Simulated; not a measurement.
# Cu8S6Ba2, a composed functional: a self-consistent calculation at fixed positions

Program: an electronic-structure code (development build), plane waves with its own PAW datasets. The cell is a crystal's, with a point defect. It was generated, and needn't be a real material.

## Input

Lengths are in Å, energies in eV and positions fractional. Keys for the starting density, mixing and convergence are left out.

```yaml
crystal:
  lattice:
    - [4.046023, 0.019084, -0.006855]
    - [1.990415, -6.944219, 0.004518]
    - [0.017522, 0.01189, -10.367103]
  atoms:
    - { symbol: Cu, position: [0.097895, 0.786146, 0.469838] }
    - { symbol: Cu, position: [0.908189, 0.215671, 0.970074] }
    - { symbol: S, position: [0.900633, 0.213223, 0.531854] }
    - { symbol: Cu, position: [0.089542, 0.77566, 0.021955] }
    - { symbol: Ba, position: [0.247279, 0.52366, 0.742834] }
    - { symbol: Ba, position: [0.779367, 0.483091, 0.247849] }
    - { symbol: S, position: [0.063873, 0.861483, 0.246276] }
    - { symbol: Cu, position: [0.936005, 0.142581, 0.744402] }
    - { symbol: S, position: [0.647436, 0.696869, 0.549296] }
    - { symbol: S, position: [0.331199, 0.295741, 0.053502] }
    - { symbol: S, position: [0.348354, 0.303239, 0.452356] }
    - { symbol: S, position: [0.64093, 0.712271, 0.949745] }
    - { symbol: Cu, position: [0.487707, 0.004429, 0.621345] }
    - { symbol: Cu, position: [0.519915, 0.000769, 0.128547] }
    - { symbol: Cu, position: [0.466005, 0.997745, 0.36301] }
    - { symbol: Cu, position: [0.499526, 0.99283, 0.867047] }
kpoints:
  mp_grid: { grid: [5, 3, 2], shift: [0.0, 0.0, 0.0] }
magnetization:
  spin_polarized: false
scf:
  occupations: { method: fermi_dirac }
  lower_state_search: "off"
hamiltonian:
  pseudopotentials: { kind: paw }
  xc: { exchange: r2scan, correlation: pbesol }
total_charge: -1
basis:
  ecutwfc: 500
```

## Result

- Free energy: -70485.4103 eV per cell, -4405.3381 eV per atom (its zero depends on the PAW datasets)
- Energy extrapolated to zero smearing: -70485.3572 eV per cell
- Valence electrons: 209
- k-points at the start of the run: 16
- Spin: not polarised

Electrons near each atom are the smooth valence density's integral over a sphere (radii in Å: Cu 1.40, S 1.32, Ba 1.40). The spheres may overlap, only waves up to 11 Å⁻¹ are summed, and the values aren't ionic charges.

| Atom | Electrons |
|---|---|
| Cu 1 | 18.70 |
| Cu 2 | 18.74 |
| S 3 | 5.54 |
| Cu 4 | 18.83 |
| Ba 5 | 7.38 |
| Ba 6 | 7.40 |
| S 7 | 5.50 |
| Cu 8 | 18.73 |
| S 9 | 5.57 |
| S 10 | 5.62 |
| S 11 | 5.57 |
| S 12 | 5.71 |
| Cu 13 | 18.67 |
| Cu 14 | 18.65 |
| Cu 15 | 18.57 |
| Cu 16 | 18.72 |

Long-wave Fourier components of the smooth valence density, as its integral over the cell times exp(-iG·r), in electrons:

| h k l | d, Å | Re | Im |
|---|---|---|---|
| 0 0 1 | 10.367 | 11.8 | 10.6 |
| 0 1 0 | 6.954 | 76.7 | 3.38 |
| 0 1 -1 | 5.781 | -17.6 | -17.7 |
| 0 1 1 | 5.769 | 21.3 | -3.67 |
| 0 0 2 | 5.184 | 28.3 | 3.60 |
| 0 1 -2 | 4.160 | -0.48 | 20.2 |
| 0 1 2 | 4.151 | 0.22 | 23.0 |
| 1 0 0 | 3.895 | -9.95 | -5.28 |
| 1 1 0 | 3.875 | -18.2 | -0.41 |
| 1 0 1 | 3.651 | 3.49 | 20.7 |
| 1 0 -1 | 3.641 | 17.8 | 1.67 |
| 1 1 1 | 3.633 | 15.7 | 7.56 |
| 1 1 -1 | 3.627 | -3.10 | -14.9 |
| 0 2 0 | 3.477 | 9.86 | -7.54 |

This state isn't known to be the ground state.
